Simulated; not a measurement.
# Zn2Al4O8, PBE: a self-consistent calculation at fixed positions

Program: an electronic-structure code (development build), plane waves with its own PAW datasets. The cell matches entry 9015620 of the Crystallography Open Database, at 1.047 times its volume per atom.

## Input

Lengths are in Å, energies in eV and positions fractional. Keys for the starting density, mixing and convergence are left out.

```yaml
crystal:
  lattice:
    - [0.0, 4.104905, 4.104905]
    - [4.104905, 0.0, 4.104905]
    - [4.104905, 4.104905, 0.0]
  atoms:
    - { symbol: Zn, position: [0.125, 0.125, 0.125] }
    - { symbol: Zn, position: [0.875, 0.875, 0.875] }
    - { symbol: Al, position: [0.5, 0.5, 0.5] }
    - { symbol: Al, position: [0.0, 0.5, 0.5] }
    - { symbol: Al, position: [0.5, 0.5, 0.0] }
    - { symbol: Al, position: [0.5, 0.0, 0.5] }
    - { symbol: O, position: [0.26446, 0.26446, 0.26446] }
    - { symbol: O, position: [0.29338, 0.73554, 0.73554] }
    - { symbol: O, position: [0.26446, 0.26446, 0.70662] }
    - { symbol: O, position: [0.73554, 0.29338, 0.73554] }
    - { symbol: O, position: [0.70662, 0.26446, 0.26446] }
    - { symbol: O, position: [0.73554, 0.73554, 0.73554] }
    - { symbol: O, position: [0.26446, 0.70662, 0.26446] }
    - { symbol: O, position: [0.73554, 0.73554, 0.29338] }
kpoints:
  mp_grid: { grid: [4, 4, 4], shift: [0.0, 0.0, 0.0] }
magnetization:
  spin_polarized: false
scf:
  occupations: { method: fermi_dirac }
  lower_state_search: "off"
hamiltonian:
  pseudopotentials: { kind: paw }
  xc: pbe
basis:
  ecutwfc: 420
```

## Result

- Free energy: -13344.1703 eV per cell, -953.1550 eV per atom (its zero depends on the PAW datasets)
- Energy extrapolated to zero smearing: -13344.1703 eV per cell
- Valence electrons: 84
- k-points at the start of the run: 8
- Spin: not polarised

Electrons near each atom are the smooth valence density's integral over a sphere (radii in Å: Zn 1.40, Al 1.40, O 0.95). The spheres may overlap, only waves up to 11 Å⁻¹ are summed, and the values aren't ionic charges.

| Atom | Electrons |
|---|---|
| Zn 1 | 11.73 |
| Zn 2 | 11.73 |
| Al 3 | 3.57 |
| Al 4 | 3.57 |
| Al 5 | 3.57 |
| Al 6 | 3.57 |
| O 7 | 5.83 |
| O 8 | 5.83 |
| O 9 | 5.83 |
| O 10 | 5.83 |
| O 11 | 5.83 |
| O 12 | 5.83 |
| O 13 | 5.83 |
| O 14 | 5.83 |

Long-wave Fourier components of the smooth valence density, as its integral over the cell times exp(-iG·r), in electrons:

| h k l | d, Å | Re | Im |
|---|---|---|---|
| 0 0 1 | 4.740 | 5.49 | 0.00 |
| 0 1 0 | 4.740 | 5.49 | 0.00 |
| 1 0 0 | 4.740 | 5.49 | 0.00 |
| 1 1 1 | 4.740 | -5.49 | 0.00 |
| 0 1 -1 | 2.903 | 17.7 | 0.00 |
| 1 0 -1 | 2.903 | 17.7 | 0.00 |
| 1 1 2 | 2.903 | -17.7 | 0.00 |
| 1 2 1 | 2.903 | -17.7 | 0.00 |
| 1 -1 0 | 2.903 | 17.7 | 0.00 |
| 2 1 1 | 2.903 | -17.7 | 0.00 |
| 0 1 2 | 2.475 | -9.43 | 0.00 |
| 0 2 1 | 2.475 | -9.43 | 0.00 |
| 1 0 2 | 2.475 | -9.43 | 0.00 |
| 1 1 -1 | 2.475 | 9.43 | 0.00 |

This state isn't known to be the ground state.
